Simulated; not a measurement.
# Rb3YF6, a composed functional: a self-consistent calculation at fixed positions

Program: an electronic-structure code (development build), plane waves with its own PAW datasets. The cell is a known structure type with other elements put in, at an estimated volume. It was generated, and needn't be a real material.

## Input

Lengths are in Å, energies in eV and positions fractional. Keys for the starting density, mixing and convergence are left out.

```yaml
crystal:
  lattice:
    - [0.0, 4.902483, 4.902483]
    - [4.902483, 0.0, 4.902483]
    - [4.902483, 4.902483, 0.0]
  atoms:
    - { symbol: Rb, position: [0.5, 0.5, 0.5] }
    - { symbol: Rb, position: [0.25, 0.25, 0.25] }
    - { symbol: Rb, position: [0.75, 0.75, 0.75] }
    - { symbol: "Y", position: [0.0, 0.0, 0.0] }
    - { symbol: F, position: [0.8, 0.2, 0.2] }
    - { symbol: F, position: [0.2, 0.8, 0.2] }
    - { symbol: F, position: [0.2, 0.8, 0.8] }
    - { symbol: F, position: [0.8, 0.2, 0.8] }
    - { symbol: F, position: [0.2, 0.2, 0.8] }
    - { symbol: F, position: [0.8, 0.8, 0.2] }
kpoints:
  mp_grid: { grid: [3, 3, 3], shift: [0.0, 0.0, 0.0] }
magnetization:
  spin_polarized: false
scf:
  occupations: { method: cold, width: 0.0685 }
  lower_state_search: "off"
hamiltonian:
  pseudopotentials: { kind: paw }
  xc: { exchange: r2scan, correlation: pbe }
basis:
  ecutwfc: 500
```

## Result

- Free energy: -18565.4966 eV per cell, -1856.5497 eV per atom (its zero depends on the PAW datasets)
- Energy extrapolated to zero smearing: -18565.4966 eV per cell
- Valence electrons: 80
- k-points at the start of the run: 4
- Spin: not polarised

Electrons near each atom are the smooth valence density's integral over a sphere (radii in Å: Rb 1.40, Y 1.40, F 0.96). The spheres may overlap, only waves up to 11 Å⁻¹ are summed, and the values aren't ionic charges.

| Atom | Electrons |
|---|---|
| Rb 1 | 7.46 |
| Rb 2 | 7.43 |
| Rb 3 | 7.43 |
| Y 4 | 10.22 |
| F 5 | 6.81 |
| F 6 | 6.81 |
| F 7 | 6.81 |
| F 8 | 6.81 |
| F 9 | 6.81 |
| F 10 | 6.81 |

Long-wave Fourier components of the smooth valence density, as its integral over the cell times exp(-iG·r), in electrons:

| h k l | d, Å | Re | Im |
|---|---|---|---|
| 0 0 1 | 5.661 | 14.1 | 0.00 |
| 0 1 0 | 5.661 | 14.1 | 0.00 |
| 1 0 0 | 5.661 | 14.1 | 0.00 |
| 1 1 1 | 5.661 | 14.1 | 0.00 |
| 0 1 1 | 4.902 | 17.4 | 0.00 |
| 1 0 1 | 4.902 | 17.4 | 0.00 |
| 1 1 0 | 4.902 | 17.4 | 0.00 |
| 0 1 -1 | 3.467 | 13.5 | 0.00 |
| 1 0 -1 | 3.467 | 13.5 | 0.00 |
| 1 1 2 | 3.467 | 13.5 | 0.00 |
| 1 2 1 | 3.467 | 13.5 | 0.00 |
| 1 -1 0 | 3.467 | 13.5 | 0.00 |
| 2 1 1 | 3.467 | 13.5 | 0.00 |
| 1 1 -1 | 2.956 | -0.99 | 0.00 |

This state isn't known to be the ground state.
